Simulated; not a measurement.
# Er4As4Te4, r2SCAN: a self-consistent calculation at fixed positions

Program: an electronic-structure code (development build), plane waves with its own PAW datasets. The cell matches entry 4321154 of the Crystallography Open Database, at 1.006 times its volume per atom.

## Input

Lengths are in Å, energies in eV and positions fractional. Keys for the starting density, mixing and convergence are left out.

```yaml
crystal:
  lattice:
    - [7.463609, 0.0, 0.0]
    - [0.0, 4.016307, 0.0]
    - [0.0, 0.0, 9.775907]
  atoms:
    - { symbol: Er, position: [0.23099, 0.25, 0.34094] }
    - { symbol: Er, position: [0.26901, 0.75, 0.84094] }
    - { symbol: Er, position: [0.73099, 0.25, 0.15906] }
    - { symbol: Er, position: [0.76901, 0.75, 0.65906] }
    - { symbol: As, position: [0.09734, 0.25, 0.03964] }
    - { symbol: As, position: [0.40266, 0.75, 0.53964] }
    - { symbol: As, position: [0.59734, 0.25, 0.46036] }
    - { symbol: As, position: [0.90266, 0.75, 0.96036] }
    - { symbol: Te, position: [0.08404, 0.25, 0.64834] }
    - { symbol: Te, position: [0.41596, 0.75, 0.14834] }
    - { symbol: Te, position: [0.58404, 0.25, 0.85166] }
    - { symbol: Te, position: [0.91596, 0.75, 0.35166] }
kpoints:
  mp_grid: { grid: [3, 5, 2], shift: [0.5, 0.5, 0.0] }
magnetization:
  spin_polarized: false
scf:
  occupations: { method: fermi_dirac, width: 0.1072 }
  lower_state_search: standard
hamiltonian:
  pseudopotentials: { kind: paw }
  xc: r2scan
basis:
  ecutwfc: 500
```

## Result

- Free energy: -95838.7477 eV per cell, -7986.5623 eV per atom (its zero depends on the PAW datasets)
- Energy extrapolated to zero smearing: -95837.9371 eV per cell
- Valence electrons: 212
- k-points at the start of the run: 12
- Spin: not polarised

Electrons near each atom are the smooth valence density's integral over a sphere (radii in Å: Er 1.40, As 1.40, Te 1.40). The spheres may overlap, only waves up to 11 Å⁻¹ are summed, and the values aren't ionic charges.

| Atom | Electrons |
|---|---|
| Er 1 | 19.96 |
| Er 2 | 19.96 |
| Er 3 | 19.96 |
| Er 4 | 19.96 |
| As 5 | 14.04 |
| As 6 | 14.04 |
| As 7 | 14.04 |
| As 8 | 14.04 |
| Te 9 | 14.25 |
| Te 10 | 14.25 |
| Te 11 | 14.25 |
| Te 12 | 14.25 |

Long-wave Fourier components of the smooth valence density, as its integral over the cell times exp(-iG·r), in electrons:

| h k l | d, Å | Re | Im |
|---|---|---|---|
| 1 0 1 | 5.932 | 9.07 | 0.00 |
| 1 0 -1 | 5.932 | 9.07 | 0.00 |
| 0 0 2 | 4.888 | -0.77 | 0.00 |
| 1 0 2 | 4.089 | 26.1 | 0.00 |
| 1 0 -2 | 4.089 | -26.1 | 0.00 |
| 2 0 0 | 3.732 | -26.2 | 0.00 |
| 0 1 1 | 3.715 | -30.6 | 0.00 |
| 0 1 -1 | 3.715 | 30.6 | 0.00 |
| 2 0 1 | 3.486 | 7.06 | 0.00 |
| 2 0 -1 | 3.486 | -7.06 | 0.00 |
| 1 1 1 | 3.326 | 21.5 | 0.00 |
| 1 1 -1 | 3.326 | 21.5 | 0.00 |
| 1 -1 1 | 3.326 | -21.5 | 0.00 |
| 1 -1 -1 | 3.326 | -21.5 | 0.00 |

This state isn't known to be the ground state.
